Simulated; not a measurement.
# Br6Cr2Ba2, PBE: a self-consistent calculation at fixed positions

Program: an electronic-structure code (development build), plane waves with its own PAW datasets. The cell is a slab in vacuum. It was generated, and needn't be a real material.

## Input

Lengths are in Å, energies in eV and positions fractional. Keys for the starting density, mixing and convergence are left out.

```yaml
crystal:
  lattice:
    - [6.102033, 0.0, 0.0]
    - [0.049712, 12.986026, 0.0]
    - [0.0, 0.0, 19.17629426]
  atoms:
    - { symbol: Br, position: [0.278456, 0.279295, 0.466409] }
    - { symbol: Br, position: [0.767343, 0.456917, 0.46234152] }
    - { symbol: Br, position: [0.298627, 0.537747, 0.54744952] }
    - { symbol: Br, position: [0.819573, 0.96799, 0.46534553] }
    - { symbol: Br, position: [0.270512, 0.80026, 0.44325561] }
    - { symbol: Br, position: [0.772983, 0.229087, 0.5417938] }
    - { symbol: Cr, position: [0.994177, 0.373167, 0.54471444] }
    - { symbol: Cr, position: [0.528188, 0.374541, 0.55674439] }
    - { symbol: Ba, position: [0.770805, 0.722764, 0.53700291] }
    - { symbol: Ba, position: [0.229394, 0.040587, 0.54670322] }
kpoints:
  mp_grid: { grid: [3, 2, 1], shift: [0.5, 0.5, 0.0] }
magnetization:
  spin_polarized: false
scf:
  occupations: { method: fermi_dirac }
  lower_state_search: "off"
hamiltonian:
  pseudopotentials: { kind: paw }
  xc: pbe
efield:
  axis: 3
  dipole_correction: true
basis:
  ecutwfc: 420
```

## Result

- Free energy: -35357.8565 eV per cell, -3535.7856 eV per atom (its zero depends on the PAW datasets)
- Energy extrapolated to zero smearing: -35357.5221 eV per cell
- Valence electrons: 90
- k-points at the start of the run: 3
- Spin: not polarised

Electrons near each atom are the smooth valence density's integral over a sphere (radii in Å: Br 1.40, Cr 1.40, Ba 1.40). The spheres may overlap, only waves up to 11 Å⁻¹ are summed, and the values aren't ionic charges.

| Atom | Electrons |
|---|---|
| Br 1 | 6.08 |
| Br 2 | 6.14 |
| Br 3 | 6.07 |
| Br 4 | 6.05 |
| Br 5 | 6.00 |
| Br 6 | 6.23 |
| Cr 7 | 13.25 |
| Cr 8 | 13.12 |
| Ba 9 | 7.24 |
| Ba 10 | 7.27 |

Long-wave Fourier components of the smooth valence density, as its integral over the cell times exp(-iG·r), in electrons:

| h k l | d, Å | Re | Im |
|---|---|---|---|
| 0 0 1 | 19.176 | -84.5 | 10.3 |
| 0 1 0 | 12.986 | -16.5 | -18.4 |
| 0 1 1 | 10.752 | 22.2 | 11.6 |
| 0 1 -1 | 10.752 | 8.91 | 23.4 |
| 0 0 2 | 9.588 | 69.5 | -18.5 |
| 0 1 2 | 7.713 | -25.0 | -3.97 |
| 0 1 -2 | 7.713 | -0.82 | -25.8 |
| 0 2 0 | 6.493 | -1.03 | 26.1 |
| 0 0 3 | 6.392 | -49.0 | 23.4 |
| 0 2 1 | 6.150 | -1.41 | -23.8 |
| 0 2 -1 | 6.150 | 3.36 | -25.2 |
| 1 0 0 | 6.102 | 2.48 | 2.31 |
| 1 0 1 | 5.815 | -3.77 | -3.31 |
| 1 0 -1 | 5.815 | -1.58 | -1.68 |

This state isn't known to be the ground state.
